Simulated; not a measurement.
# O8MgNa4Si2, PBE: a self-consistent calculation at fixed positions

Program: an electronic-structure code (development build), plane waves with its own PAW datasets. The cell is a crystal's, with a point defect. It was generated, and needn't be a real material.

## Input

Lengths are in Å, energies in eV and positions fractional. Keys for the starting density, mixing and convergence are left out.

```yaml
crystal:
  lattice:
    - [6.831323, 0.002996, -0.001918]
    - [0.002342, 5.34602, -0.00261]
    - [0.00124, -0.002502, 5.125382]
  atoms:
    - { symbol: O, position: [0.716001, 0.603948, 0.377061] }
    - { symbol: O, position: [0.235804, 0.393141, 0.925403] }
    - { symbol: O, position: [0.275946, 0.720315, 0.294046] }
    - { symbol: O, position: [0.776875, 0.275868, 0.779261] }
    - { symbol: Mg, position: [0.990294, 0.185439, 0.982962] }
    - { symbol: O, position: [0.952072, 0.244734, 0.381966] }
    - { symbol: O, position: [0.431852, 0.826137, 0.85577] }
    - { symbol: O, position: [0.549229, 0.123996, 0.415414] }
    - { symbol: O, position: [0.07944, 0.852807, 0.940103] }
    - { symbol: Na, position: [0.488134, 0.183517, 0.984789] }
    - { symbol: Na, position: [0.01591, 0.824053, 0.484338] }
    - { symbol: Na, position: [0.762926, 0.660059, 0.01055] }
    - { symbol: Na, position: [0.226717, 0.333653, 0.466478] }
    - { symbol: Si, position: [0.242763, 0.693561, 0.979201] }
    - { symbol: Si, position: [0.727695, 0.289601, 0.471496] }
kpoints:
  mp_grid: { grid: [3, 4, 4], shift: [0.5, 0.5, 0.0] }
magnetization:
  spin_polarized: false
scf:
  occupations: { method: fermi_dirac }
  lower_state_search: "off"
hamiltonian:
  pseudopotentials: { kind: paw }
  xc: pbe
basis:
  ecutwfc: 420
```

## Result

- Free energy: -13687.1432 eV per cell, -912.4762 eV per atom (its zero depends on the PAW datasets)
- Energy extrapolated to zero smearing: -13686.9616 eV per cell
- Valence electrons: 102
- k-points at the start of the run: 24
- Spin: not polarised

Electrons near each atom are the smooth valence density's integral over a sphere (radii in Å: O 0.95, Mg 1.40, Na 1.40, Si 1.40). The spheres may overlap, only waves up to 11 Å⁻¹ are summed, and the values aren't ionic charges.

| Atom | Electrons |
|---|---|
| O 1 | 5.63 |
| O 2 | 5.84 |
| O 3 | 5.69 |
| O 4 | 5.89 |
| Mg 5 | 9.96 |
| O 6 | 5.85 |
| O 7 | 5.70 |
| O 8 | 5.78 |
| O 9 | 6.04 |
| Na 10 | 8.74 |
| Na 11 | 8.51 |
| Na 12 | 8.66 |
| Na 13 | 8.63 |
| Si 14 | 8.61 |
| Si 15 | 7.47 |

Long-wave Fourier components of the smooth valence density, as its integral over the cell times exp(-iG·r), in electrons:

| h k l | d, Å | Re | Im |
|---|---|---|---|
| 1 0 0 | 6.831 | 9.56 | -2.67 |
| 0 1 0 | 5.346 | -0.16 | -8.52 |
| 0 0 1 | 5.125 | 8.76 | -2.77 |
| 1 1 0 | 4.212 | 2.33 | -0.50 |
| 1 -1 0 | 4.208 | -1.80 | -2.80 |
| 1 0 -1 | 4.100 | -3.04 | 0.44 |
| 1 0 1 | 4.100 | -3.54 | -1.63 |
| 0 1 -1 | 3.701 | -1.04 | -2.35 |
| 0 1 1 | 3.698 | 6.45 | 4.48 |
| 2 0 0 | 3.416 | 0.49 | -1.05 |
| 1 1 -1 | 3.255 | -0.91 | -9.53 |
| 1 -1 1 | 3.254 | -0.28 | -2.77 |
| 1 1 1 | 3.253 | -0.66 | -4.22 |
| 1 -1 -1 | 3.251 | 2.11 | 3.40 |

This state isn't known to be the ground state.
